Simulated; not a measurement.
# MgCd, PBE: a self-consistent calculation at fixed positions

Program: an electronic-structure code (development build), plane waves with its own PAW datasets. The cell is a known structure type with other elements put in, at an estimated volume. It was generated, and needn't be a real material.

## Input

Lengths are in Å, energies in eV and positions fractional. Keys for the starting density, mixing and convergence are left out.

```yaml
crystal:
  lattice:
    - [3.515354, 0.0, 0.0]
    - [0.0, 3.515354, 0.0]
    - [0.0, 0.0, 3.515354]
  atoms:
    - { symbol: Mg, position: [0.0, 0.0, 0.0] }
    - { symbol: Cd, position: [0.5, 0.5, 0.5] }
kpoints:
  mp_grid: { grid: [5, 5, 5], shift: [0.0, 0.0, 0.0] }
magnetization:
  spin_polarized: false
scf:
  occupations: { method: fermi_dirac }
  lower_state_search: "off"
hamiltonian:
  pseudopotentials: { kind: paw }
  xc: pbe
basis:
  ecutwfc: 420
```

## Result

- Free energy: -10178.5086 eV per cell, -5089.2543 eV per atom (its zero depends on the PAW datasets)
- Energy extrapolated to zero smearing: -10178.5039 eV per cell
- Valence electrons: 30
- k-points at the start of the run: 10
- Spin: not polarised

Electrons near each atom are the smooth valence density's integral over a sphere (radii in Å: Mg 1.40, Cd 1.40). The spheres may overlap, only waves up to 11 Å⁻¹ are summed, and the values aren't ionic charges.

| Atom | Electrons |
|---|---|
| Mg 1 | 8.84 |
| Cd 2 | 18.76 |

Long-wave Fourier components of the smooth valence density, as its integral over the cell times exp(-iG·r), in electrons:

| h k l | d, Å | Re | Im |
|---|---|---|---|
| 0 0 1 | 3.515 | -7.27 | 0.00 |
| 0 1 0 | 3.515 | -7.27 | 0.00 |
| 1 0 0 | 3.515 | -7.27 | 0.00 |
| 0 1 1 | 2.486 | 18.0 | 0.00 |
| 0 1 -1 | 2.486 | 18.0 | 0.00 |
| 1 0 1 | 2.486 | 18.0 | 0.00 |
| 1 0 -1 | 2.486 | 18.0 | 0.00 |
| 1 1 0 | 2.486 | 18.0 | 0.00 |
| 1 -1 0 | 2.486 | 18.0 | 0.00 |
| 1 1 1 | 2.030 | -3.56 | 0.00 |
| 1 1 -1 | 2.030 | -3.56 | 0.00 |
| 1 -1 1 | 2.030 | -3.56 | 0.00 |
| 1 -1 -1 | 2.030 | -3.56 | 0.00 |
| 0 0 2 | 1.758 | 13.0 | 0.00 |

This state isn't known to be the ground state.
